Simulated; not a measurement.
# Sb2Na2Ti2O, r2SCAN +U: a self-consistent calculation at fixed positions

Program: an electronic-structure code (development build), plane waves with its own PAW datasets. The cell is strained, with displaced atoms. It was generated, and needn't be a real material.

## Input

Lengths are in Å, energies in eV and positions fractional. Keys for the starting density, mixing and convergence are left out.

```yaml
crystal:
  lattice:
    - [0.060469, 4.226811, -0.026565]
    - [4.067309, 0.060469, -0.014627]
    - [2.093051, 2.196603, -8.166225]
  atoms:
    - { symbol: Sb, position: [0.128219, 0.105605, 0.740935], spin: 0.0 }
    - { symbol: Sb, position: [0.862779, 0.918635, 0.225844], spin: 0.0 }
    - { symbol: Na, position: [0.329732, 0.300612, 0.353769], spin: 0.0 }
    - { symbol: Na, position: [0.631946, 0.691677, 0.621579], spin: 0.0 }
    - { symbol: Ti, position: [0.500502, 0.014224, 0.984821], spin: 1.0 }
    - { symbol: Ti, position: [0.992617, 0.518533, 0.982186], spin: 1.0 }
    - { symbol: O, position: [0.44447, 0.458974, 0.031801], spin: 0.0 }
kpoints:
  mp_grid: { grid: [5, 5, 3], shift: [0.0, 0.5, 0.0] }
magnetization:
  spin_polarized: true
scf:
  occupations: { method: fermi_dirac }
hamiltonian:
  pseudopotentials: { kind: paw }
  xc: r2scan
  hubbard:
    projectors: all-electron-ortho-atomic
    sites:
      - { species: Ti, l: d, u_eff: 5.09 }
      - { species: O, l: p, u_eff: 1.38 }
basis:
  ecutwfc: 500
```

## Result

- Free energy: -21550.2681 eV per cell, -3078.6097 eV per atom (its zero depends on the PAW datasets)
- Energy extrapolated to zero smearing: -21550.2493 eV per cell
- Valence electrons: 78
- k-points at the start of the run: 38
- Spin: collinear
- Total spin moment of the cell: about 2.1 μB

Electrons near each atom are the smooth valence density's integral over a sphere (radii in Å: Sb 1.40, Na 1.40, Ti 1.40, O 0.95). The spheres may overlap, only waves up to 11 Å⁻¹ are summed, and the values aren't ionic charges. The spin moments are the program's own, from other spheres that don't overlap.

| Atom | Electrons | Spin moment, μB |
|---|---|---|
| Sb 1 | 13.40 | -0.12 |
| Sb 2 | 13.36 | -0.22 |
| Na 3 | 8.32 | -0.01 |
| Na 4 | 8.33 | -0.01 |
| Ti 5 | 11.02 | 0.86 |
| Ti 6 | 10.95 | 0.96 |
| O 7 | 5.82 | -0.08 |

Long-wave Fourier components of the smooth valence density, as its integral over the cell times exp(-iG·r), in electrons:

| h k l | d, Å | Re | Im |
|---|---|---|---|
| 0 0 1 | 8.145 | 17.6 | 0.35 |
| 1 0 1 | 4.103 | 8.77 | 1.50 |
| 1 0 0 | 4.077 | 1.57 | -1.98 |
| 0 0 2 | 4.072 | -1.33 | -3.25 |
| 0 1 1 | 3.951 | 0.89 | -0.53 |
| 0 1 0 | 3.938 | 8.31 | -2.59 |
| 1 0 2 | 3.355 | -4.61 | 1.49 |
| 1 0 -1 | 3.314 | -3.91 | -0.67 |
| 0 1 2 | 3.265 | -6.22 | 1.08 |
| 0 1 -1 | 3.244 | -1.06 | -0.73 |
| 1 1 1 | 2.973 | 20.2 | 5.38 |
| 1 -1 0 | 2.888 | 19.6 | 1.61 |
| 1 1 2 | 2.806 | -19.6 | -3.83 |
| 1 1 0 | 2.781 | -14.8 | 2.44 |

This state isn't known to be the ground state.
